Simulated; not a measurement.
# Ca4Co2Ge6, a composed functional: a self-consistent calculation at fixed positions

Program: an electronic-structure code (development build), plane waves with its own PAW datasets. The cell is a known structure type with other elements put in, at an estimated volume. It was generated, and needn't be a real material.

## Input

Lengths are in Å, energies in eV and positions fractional. Keys for the starting density, mixing and convergence are left out.

```yaml
crystal:
  lattice:
    - [4.237058, 7.338795, 0.0]
    - [-4.237058, 7.338795, 0.0]
    - [0.0, 0.0, 4.183322]
  atoms:
    - { symbol: Ca, position: [0.0, 0.0, 0.5] }
    - { symbol: Ca, position: [0.5, 0.0, 0.0] }
    - { symbol: Ca, position: [0.0, 0.5, 0.0] }
    - { symbol: Ca, position: [0.5, 0.5, 0.0] }
    - { symbol: Co, position: [0.3333, 0.3334, 0.0] }
    - { symbol: Co, position: [0.6666, 0.6667, 0.0] }
    - { symbol: Ge, position: [0.1662, 0.1662, 0.0] }
    - { symbol: Ge, position: [0.8338, 0.3324, 0.0] }
    - { symbol: Ge, position: [0.6676, 0.1662, 0.0] }
    - { symbol: Ge, position: [0.8338, 0.8338, 0.0] }
    - { symbol: Ge, position: [0.1662, 0.6676, 0.0] }
    - { symbol: Ge, position: [0.3324, 0.8338, 0.0] }
kpoints:
  mp_grid: { grid: [3, 3, 4], shift: [0.0, 0.0, 0.5] }
magnetization:
  spin_polarized: false
scf:
  occupations: { method: fermi_dirac }
  lower_state_search: "off"
hamiltonian:
  pseudopotentials: { kind: paw }
  xc: { exchange: r2scan, correlation: pbe }
basis:
  ecutwfc: 500
```

## Result

- Free energy: -43352.7693 eV per cell, -3612.7308 eV per atom (its zero depends on the PAW datasets)
- Energy extrapolated to zero smearing: -43352.6122 eV per cell
- Valence electrons: 158
- k-points at the start of the run: 8
- Spin: not polarised

Electrons near each atom are the smooth valence density's integral over a sphere (radii in Å: Ca 1.40, Co 1.39, Ge 1.40). The spheres may overlap, only waves up to 11 Å⁻¹ are summed, and the values aren't ionic charges.

| Atom | Electrons |
|---|---|
| Ca 1 | 8.37 |
| Ca 2 | 9.23 |
| Ca 3 | 9.23 |
| Ca 4 | 9.23 |
| Co 5 | 16.89 |
| Co 6 | 16.89 |
| Ge 7 | 13.39 |
| Ge 8 | 13.39 |
| Ge 9 | 13.39 |
| Ge 10 | 13.39 |
| Ge 11 | 13.39 |
| Ge 12 | 13.39 |

Long-wave Fourier components of the smooth valence density, as its integral over the cell times exp(-iG·r), in electrons:

| h k l | d, Å | Re | Im |
|---|---|---|---|
| 0 1 0 | 7.339 | -2.99 | 0.01 |
| 1 0 0 | 7.339 | -2.99 | -0.01 |
| 1 1 0 | 7.339 | -2.98 | 0.00 |
| 1 -1 0 | 4.237 | 6.25 | 0.02 |
| 1 2 0 | 4.237 | 6.25 | -0.01 |
| 2 1 0 | 4.237 | 6.25 | 0.01 |
| 0 0 1 | 4.183 | 112 | 0.00 |
| 0 2 0 | 3.669 | -20.4 | 0.01 |
| 2 0 0 | 3.669 | -20.4 | -0.01 |
| 2 2 0 | 3.669 | -20.4 | 0.00 |
| 0 1 1 | 3.634 | -16.0 | 0.00 |
| 0 1 -1 | 3.634 | -16.0 | 0.00 |
| 1 0 1 | 3.634 | -16.0 | 0.00 |
| 1 0 -1 | 3.634 | -16.0 | 0.00 |

This state isn't known to be the ground state.
